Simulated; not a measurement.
# LuSe, LDA with spin-orbit coupling: a self-consistent calculation at fixed positions

Program: an electronic-structure code (development build), plane waves with its own PAW datasets. The cell is a known structure type with other elements put in, then strained and with its atoms displaced. It was generated, and needn't be a real material.

## Input

Lengths are in Å, energies in eV and positions fractional. Keys for the starting density, mixing and convergence are left out.

```yaml
crystal:
  lattice:
    - [0.000236, 2.835677, 2.788148]
    - [2.776058, 0.001146, 2.787237]
    - [2.802761, 2.861469, -0.025557]
  atoms:
    - { symbol: Lu, position: [0.479089, 0.505833, 0.509616] }
    - { symbol: Se, position: [0.004992, 0.013323, 0.001265] }
kpoints:
  mp_grid: { grid: [6, 6, 6], shift: [0.0, 0.0, 0.5] }
magnetization:
  noncollinear: true
  spin_orbit: true
scf:
  occupations: { method: fermi_dirac }
hamiltonian:
  pseudopotentials: { kind: paw_fr }
  xc: lda
basis:
  ecutwfc: 420
```

## Result

- Free energy: -19896.0752 eV per cell, -9948.0376 eV per atom (its zero depends on the PAW datasets)
- Energy extrapolated to zero smearing: -19896.0612 eV per cell
- Valence electrons: 41
- k-points at the start of the run: 108
- Spin: spinor wavefunctions, with every site's spin moment under 0.01 μB

Electrons near each atom are the smooth valence density's integral over a sphere (radii in Å: Lu 1.40, Se 1.40). The spheres may overlap, only waves up to 11 Å⁻¹ are summed, and the values aren't ionic charges.

| Atom | Electrons |
|---|---|
| Lu 1 | 22.95 |
| Se 2 | 15.21 |

Long-wave Fourier components of the smooth valence density, as its integral over the cell times exp(-iG·r), in electrons:

| h k l | d, Å | Re | Im |
|---|---|---|---|
| 0 0 1 | 3.277 | -6.48 | 1.00 |
| 1 0 0 | 3.238 | -6.34 | -2.73 |
| 1 1 1 | 3.238 | -6.56 | -2.04 |
| 0 1 0 | 3.236 | -6.51 | -0.30 |
| 1 0 1 | 2.848 | 27.1 | 0.77 |
| 1 1 0 | 2.800 | 26.7 | 0.37 |
| 0 1 1 | 2.789 | 26.7 | -2.54 |
| 0 1 -1 | 2.005 | 20.4 | -0.30 |
| 1 1 2 | 2.002 | 20.3 | -1.35 |
| 2 1 1 | 1.988 | 20.0 | 0.86 |
| 1 0 -1 | 1.986 | 19.9 | 2.18 |
| 1 -1 0 | 1.983 | 20.0 | 2.48 |
| 1 2 1 | 1.967 | 19.8 | -1.61 |
| 1 0 2 | 1.722 | -3.95 | -0.41 |

This state isn't known to be the ground state.
